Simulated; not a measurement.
# CuMn2P2H8, r2SCAN: a self-consistent calculation at fixed positions

Program: an electronic-structure code (development build), plane waves with its own PAW datasets. The cell is a known structure type with other elements put in, at an estimated volume. It was generated, and needn't be a real material.

## Input

Lengths are in Å, energies in eV and positions fractional. Keys for the starting density, mixing and convergence are left out.

```yaml
crystal:
  lattice:
    - [4.770049, 0.0, 0.0]
    - [1.907723, 4.986426, 0.0]
    - [0.388828, 1.924041, 6.213302]
  atoms:
    - { symbol: Cu, position: [0.5, 0.0, 0.5] }
    - { symbol: Mn, position: [0.21184, 0.73817, 0.19171] }
    - { symbol: Mn, position: [0.78816, 0.26183, 0.80829] }
    - { symbol: P, position: [0.8665, 0.3392, 0.28146] }
    - { symbol: P, position: [0.1335, 0.6608, 0.71854] }
    - { symbol: H, position: [0.1796, 0.3337, 0.3316] }
    - { symbol: H, position: [0.8204, 0.6663, 0.6684] }
    - { symbol: H, position: [0.7335, 0.2257, 0.493] }
    - { symbol: H, position: [0.2665, 0.7743, 0.507] }
    - { symbol: H, position: [0.8902, 0.1502, 0.141] }
    - { symbol: H, position: [0.1098, 0.8498, 0.859] }
    - { symbol: H, position: [0.6756, 0.6372, 0.1722] }
    - { symbol: H, position: [0.3244, 0.3628, 0.8278] }
kpoints:
  mp_grid: { grid: [4, 4, 3], shift: [0.5, 0.0, 0.0] }
magnetization:
  spin_polarized: false
scf:
  occupations: { method: gaussian, width: 0.0287 }
  lower_state_search: "off"
hamiltonian:
  pseudopotentials: { kind: paw }
  xc: r2scan
basis:
  ecutwfc: 500
```

## Result

- Free energy: -16069.3857 eV per cell, -1236.1066 eV per atom (its zero depends on the PAW datasets)
- Energy extrapolated to zero smearing: -16069.3839 eV per cell
- Valence electrons: 67
- k-points at the start of the run: 24
- Spin: not polarised

Electrons near each atom are the smooth valence density's integral over a sphere (radii in Å: Cu 1.40, Mn 1.40, P 1.39, H 0.66). The spheres may overlap, only waves up to 11 Å⁻¹ are summed, and the values aren't ionic charges.

| Atom | Electrons |
|---|---|
| Cu 1 | 18.28 |
| Mn 2 | 13.97 |
| Mn 3 | 13.97 |
| P 4 | 4.96 |
| P 5 | 4.96 |
| H 6 | 0.68 |
| H 7 | 0.68 |
| H 8 | 0.69 |
| H 9 | 0.69 |
| H 10 | 0.68 |
| H 11 | 0.68 |
| H 12 | 0.68 |
| H 13 | 0.68 |

Long-wave Fourier components of the smooth valence density, as its integral over the cell times exp(-iG·r), in electrons:

| h k l | d, Å | Re | Im |
|---|---|---|---|
| 0 0 1 | 6.213 | -10.1 | 0.00 |
| 0 1 0 | 4.763 | 11.0 | 0.00 |
| 0 1 1 | 4.473 | 0.58 | 0.00 |
| 1 0 0 | 4.449 | -5.74 | 0.00 |
| 1 1 0 | 4.050 | 8.98 | 0.00 |
| 1 1 1 | 3.762 | 24.2 | 0.00 |
| 1 0 -1 | 3.710 | 34.1 | 0.00 |
| 1 0 1 | 3.531 | 0.64 | 0.00 |
| 0 1 -1 | 3.334 | -31.2 | 0.00 |
| 1 1 -1 | 3.115 | 20.4 | 0.00 |
| 0 0 2 | 3.107 | -4.68 | 0.00 |
| 0 1 2 | 3.047 | 34.4 | 0.00 |
| 1 -1 0 | 2.793 | -35.9 | 0.00 |
| 1 -1 -1 | 2.770 | 10.0 | 0.00 |

This state isn't known to be the ground state.
